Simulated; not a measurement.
# F6CsBr, r2SCAN0: a self-consistent calculation at fixed positions

Program: an electronic-structure code (development build), plane waves with its own PAW datasets. The cell matches entry 1541189 of the Crystallography Open Database, at 1.040 times its volume per atom.

## Input

Lengths are in Å, energies in eV and positions fractional. Keys for the starting density, mixing and convergence are left out.

```yaml
crystal:
  lattice:
    - [5.295441, 0.0, 0.0]
    - [-0.599549, 5.261391, 0.0]
    - [-0.599549, -0.671752, 5.218334]
  atoms:
    - { symbol: F, position: [0.0778, 0.8089, 0.7042] }
    - { symbol: F, position: [0.7042, 0.0778, 0.8089] }
    - { symbol: F, position: [0.8089, 0.7042, 0.0778] }
    - { symbol: F, position: [0.9222, 0.1911, 0.2958] }
    - { symbol: F, position: [0.2958, 0.9222, 0.1911] }
    - { symbol: F, position: [0.1911, 0.2958, 0.9222] }
    - { symbol: Cs, position: [0.5, 0.5, 0.5] }
    - { symbol: Br, position: [0.0, 0.0, 0.0] }
kpoints:
  mp_grid: { grid: [2, 2, 2], shift: [0, 0, 0] }
magnetization:
  spin_polarized: false
scf:
  occupations: { method: cold, width: 0.1681 }
hamiltonian:
  pseudopotentials: { kind: paw }
  xc: r2scan0
total_charge: -2
basis:
  ecutwfc: 500
```

## Result

The hybrid ran on the mesh above. Its free energy and density were then corrected to a 4×4×4 mesh, by adding the change that an r2SCAN run showed between the two meshes.

- Free energy: -13316.3555 eV per cell, -1664.5444 eV per atom (its zero depends on the PAW datasets)
- Valence electrons: 60
- k-points at the start of the run: 4
- Spin: not polarised

Electrons near each atom are the smooth valence density's integral over a sphere (radii in Å: F 0.96, Cs 1.40, Br 1.40). The spheres may overlap, only waves up to 11 Å⁻¹ are summed, and the values aren't ionic charges.

| Atom | Electrons |
|---|---|
| F 1 | 6.80 |
| F 2 | 6.80 |
| F 3 | 6.80 |
| F 4 | 6.80 |
| F 5 | 6.80 |
| F 6 | 6.80 |
| Cs 7 | 6.77 |
| Br 8 | 7.61 |

Long-wave Fourier components of the smooth valence density, as its integral over the cell times exp(-iG·r), in electrons:

| h k l | d, Å | Re | Im |
|---|---|---|---|
| 0 1 0 | 5.218 | 11.5 | 0.00 |
| 0 0 1 | 5.218 | 11.5 | 0.00 |
| 1 0 0 | 5.218 | 11.5 | 0.00 |
| 0 1 -1 | 3.951 | 7.88 | 0.00 |
| 1 -1 0 | 3.951 | 7.88 | 0.00 |
| 1 0 -1 | 3.951 | 7.88 | 0.00 |
| 0 1 1 | 3.475 | 6.65 | 0.00 |
| 1 0 1 | 3.475 | 6.65 | 0.00 |
| 1 1 0 | 3.475 | 6.65 | 0.00 |
| 1 -1 1 | 3.150 | 4.91 | 0.00 |
| 1 -1 -1 | 3.150 | 4.91 | 0.00 |
| 1 1 -1 | 3.150 | 4.91 | 0.00 |
| 1 1 1 | 2.689 | -26.4 | 0.00 |
| 0 2 0 | 2.609 | -6.22 | 0.00 |

This state isn't known to be the ground state.
